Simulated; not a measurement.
# Mn2O6Y2, PBE: a self-consistent calculation at fixed positions

Program: an electronic-structure code (development build), plane waves with its own PAW datasets. The cell is a known structure type with other elements put in, at an estimated volume. It was generated, and needn't be a real material.

## Input

Lengths are in Å, energies in eV and positions fractional. Keys for the starting density, mixing and convergence are left out.

```yaml
crystal:
  lattice:
    - [4.02737123, 0.0, 0.0]
    - [0.0, 4.02737123, 0.0]
    - [0.0, 0.0, 8.05474246]
  atoms:
    - { symbol: Mn, position: [0.0, 0.0, 0.0], spin: 4.5 }
    - { symbol: Mn, position: [0.0, 0.0, 0.5], spin: 4.5 }
    - { symbol: O, position: [0.5, 0.0, 0.0] }
    - { symbol: O, position: [0.5, 0.0, 0.5] }
    - { symbol: O, position: [0.0, 0.5, 0.0] }
    - { symbol: O, position: [0.0, 0.5, 0.5] }
    - { symbol: O, position: [0.0, 0.0, 0.25] }
    - { symbol: O, position: [0.0, 0.0, 0.75] }
    - { symbol: "Y", position: [0.5, 0.5, 0.25] }
    - { symbol: "Y", position: [0.5, 0.5, 0.75] }
kpoints:
  mp_grid: { grid: [5, 5, 3], shift: [0.5, 0.5, 0.5] }
magnetization:
  spin_polarized: true
scf:
  occupations: { method: fermi_dirac, width: 0.0871 }
hamiltonian:
  pseudopotentials: { kind: paw }
  xc: pbe
basis:
  ecutwfc: 420
```

## Result

- Free energy: -18907.4072 eV per cell, -1890.7407 eV per atom (its zero depends on the PAW datasets)
- Energy extrapolated to zero smearing: -18907.3939 eV per cell
- Valence electrons: 88
- k-points at the start of the run: 12
- Spin: collinear
- Total spin moment of the cell: about 7.9 μB

Electrons near each atom are the smooth valence density's integral over a sphere (radii in Å: Mn 1.40, O 0.95, Y 1.40). The spheres may overlap, only waves up to 11 Å⁻¹ are summed, and the values aren't ionic charges. The spin moments are the program's own, from other spheres that don't overlap.

| Atom | Electrons | Spin moment, μB |
|---|---|---|
| Mn 1 | 14.93 | 3.31 |
| Mn 2 | 14.93 | 3.31 |
| O 3 | 5.63 | 0.04 |
| O 4 | 5.63 | 0.04 |
| O 5 | 5.63 | 0.04 |
| O 6 | 5.63 | 0.04 |
| O 7 | 5.63 | 0.04 |
| O 8 | 5.63 | 0.04 |
| Y 9 | 8.46 | 0.02 |
| Y 10 | 8.46 | 0.02 |

Long-wave Fourier components of the smooth valence density, as the integral over the cell of the density times exp(-iG·r), in electrons:

| h k l | d, Å | Re | Im |
|---|---|---|---|
| 0 0 2 | 4.027 | 20.6 | 0.00 |
| 0 1 0 | 4.027 | 20.6 | 0.00 |
| 1 0 0 | 4.027 | 20.6 | 0.00 |
| 0 1 2 | 2.848 | 20.8 | 0.00 |
| 0 1 -2 | 2.848 | 20.8 | 0.00 |
| 1 0 2 | 2.848 | 20.8 | 0.00 |
| 1 0 -2 | 2.848 | 20.8 | 0.00 |
| 1 1 0 | 2.848 | 20.8 | 0.00 |
| 1 -1 0 | 2.848 | 20.8 | 0.00 |
| 1 1 2 | 2.325 | -12.0 | 0.00 |
| 1 1 -2 | 2.325 | -12.0 | 0.00 |
| 1 -1 2 | 2.325 | -12.0 | 0.00 |
| 1 -1 -2 | 2.325 | -12.0 | 0.00 |
| 0 0 4 | 2.014 | 39.0 | 0.00 |

This state isn't known to be the ground state.
